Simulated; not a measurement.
# Cu6P2, r2SCAN: a self-consistent calculation at fixed positions

Program: an electronic-structure code (development build), plane waves with its own PAW datasets. The cell is disordered. It was generated, and needn't be a real material.

## Input

Lengths are in Å, energies in eV and positions fractional. Keys for the starting density, mixing and convergence are left out.

```yaml
crystal:
  lattice:
    - [4.506386, 0.111066, 0.926992]
    - [0.426038, 4.844413, 0.372455]
    - [-0.035916, 0.063493, 4.955222]
  atoms:
    - { symbol: Cu, position: [0.77392, 0.454724, 0.163012] }
    - { symbol: Cu, position: [0.63402, 0.931907, 0.320097] }
    - { symbol: P, position: [0.233009, 0.194643, 0.166303] }
    - { symbol: P, position: [0.172562, 0.754163, 0.266208] }
    - { symbol: Cu, position: [0.330603, 0.864528, 0.796646] }
    - { symbol: Cu, position: [0.872273, 0.700042, 0.700791] }
    - { symbol: Cu, position: [0.918982, 0.197482, 0.663181] }
    - { symbol: Cu, position: [0.408402, 0.381007, 0.594471] }
kpoints:
  mp_grid: { grid: [4, 4, 4], shift: [0.0, 0.5, 0.5] }
magnetization:
  spin_polarized: false
scf:
  occupations: { method: fermi_dirac }
  lower_state_search: "off"
hamiltonian:
  pseudopotentials: { kind: paw }
  xc: r2scan
basis:
  ecutwfc: 500
```

## Result

- Free energy: -41303.4575 eV per cell, -5162.9322 eV per atom (its zero depends on the PAW datasets)
- Energy extrapolated to zero smearing: -41303.4091 eV per cell
- Valence electrons: 124
- k-points at the start of the run: 32
- Spin: not polarised

Electrons near each atom are the smooth valence density's integral over a sphere (radii in Å: Cu 1.40, P 1.39). The spheres may overlap, only waves up to 11 Å⁻¹ are summed, and the values aren't ionic charges.

| Atom | Electrons |
|---|---|
| Cu 1 | 18.58 |
| Cu 2 | 18.74 |
| P 3 | 4.74 |
| P 4 | 4.83 |
| Cu 5 | 18.74 |
| Cu 6 | 18.79 |
| Cu 7 | 18.57 |
| Cu 8 | 18.60 |

Long-wave Fourier components of the smooth valence density, as the integral over the cell of the density times exp(-iG·r), in electrons:

| h k l | d, Å | Re | Im |
|---|---|---|---|
| 0 0 1 | 4.850 | -20.2 | 20.4 |
| 0 1 0 | 4.829 | -0.64 | 3.77 |
| 1 0 0 | 4.487 | -2.73 | 19.5 |
| 1 0 1 | 3.649 | 24.2 | 11.3 |
| 0 1 1 | 3.541 | -6.42 | 11.3 |
| 1 1 0 | 3.484 | -5.47 | -12.2 |
| 0 1 -1 | 3.315 | 2.06 | 6.43 |
| 1 1 1 | 3.128 | 3.11 | -9.54 |
| 1 -1 0 | 3.120 | -6.03 | -4.89 |
| 1 0 -1 | 3.025 | -16.0 | -14.8 |
| 1 -1 1 | 2.734 | -12.1 | -7.03 |
| 1 1 -1 | 2.603 | 2.21 | -34.1 |
| 1 -1 -1 | 2.526 | -20.4 | -21.2 |
| 0 0 2 | 2.425 | -38.2 | -26.1 |

This state isn't known to be the ground state.
